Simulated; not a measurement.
# PdTe2Ag2, PBE0: a self-consistent calculation at fixed positions

Program: an electronic-structure code (development build), plane waves with its own PAW datasets. The cell is a known structure type with other elements put in, at an estimated volume. It was generated, and needn't be a real material.

## Input

Lengths are in Å, energies in eV and positions fractional. Keys for the starting density, mixing and convergence are left out.

```yaml
crystal:
  lattice:
    - [0.0, 3.6942, 0.0]
    - [5.59433, 0.0, 0.0]
    - [2.797165, 1.8471, -6.077726]
  atoms:
    - { symbol: Pd, position: [0.0, 0.0, 0.0] }
    - { symbol: Te, position: [0.3627, 0.8627, 0.2746] }
    - { symbol: Te, position: [0.6373, 0.1373, 0.7254] }
    - { symbol: Ag, position: [0.35758, 0.35758, 0.28484] }
    - { symbol: Ag, position: [0.64242, 0.64242, 0.71516] }
kpoints:
  mp_grid: { grid: [3, 2, 2], shift: [0, 0, 0] }
magnetization:
  spin_polarized: false
scf:
  occupations: { method: fermi_dirac }
hamiltonian:
  pseudopotentials: { kind: paw }
  xc: pbe0
basis:
  ecutwfc: 420
```

## Result

The hybrid ran on the mesh above. Its free energy and density were then corrected to a 5×4×3 mesh, by adding the change that a PBE run showed between the two meshes.

- Free energy: -36128.5171 eV per cell, -7225.7034 eV per atom (its zero depends on the PAW datasets)
- Valence electrons: 88
- k-points at the start of the run: 6
- Spin: not polarised

Electrons near each atom are the smooth valence density's integral over a sphere (radii in Å: Pd 1.40, Te 1.40, Ag 1.40). The spheres may overlap, only waves up to 11 Å⁻¹ are summed, and the values aren't ionic charges.

| Atom | Electrons |
|---|---|
| Pd 1 | 17.71 |
| Te 2 | 14.30 |
| Te 3 | 14.30 |
| Ag 4 | 17.92 |
| Ag 5 | 17.92 |

Long-wave Fourier components of the smooth valence density, as its integral over the cell times exp(-iG·r), in electrons:

| h k l | d, Å | Re | Im |
|---|---|---|---|
| 0 0 1 | 6.078 | 4.41 | 0.00 |
| 0 1 0 | 5.082 | 11.9 | 0.00 |
| 0 1 1 | 5.082 | 11.9 | 0.00 |
| 1 0 0 | 3.535 | -18.3 | 0.00 |
| 1 0 1 | 3.535 | -18.3 | 0.00 |
| 0 1 2 | 3.281 | 19.4 | 0.00 |
| 0 1 -1 | 3.281 | 19.4 | 0.00 |
| 1 1 1 | 3.083 | 18.6 | 0.00 |
| 1 -1 0 | 3.083 | 18.5 | 0.00 |
| 0 0 2 | 3.039 | -29.4 | 0.00 |
| 0 2 1 | 2.797 | 52.4 | 0.00 |
| 1 1 0 | 2.749 | 8.39 | 0.00 |
| 1 1 2 | 2.749 | 8.39 | 0.00 |
| 1 -1 1 | 2.749 | 8.39 | 0.00 |

This state isn't known to be the ground state.
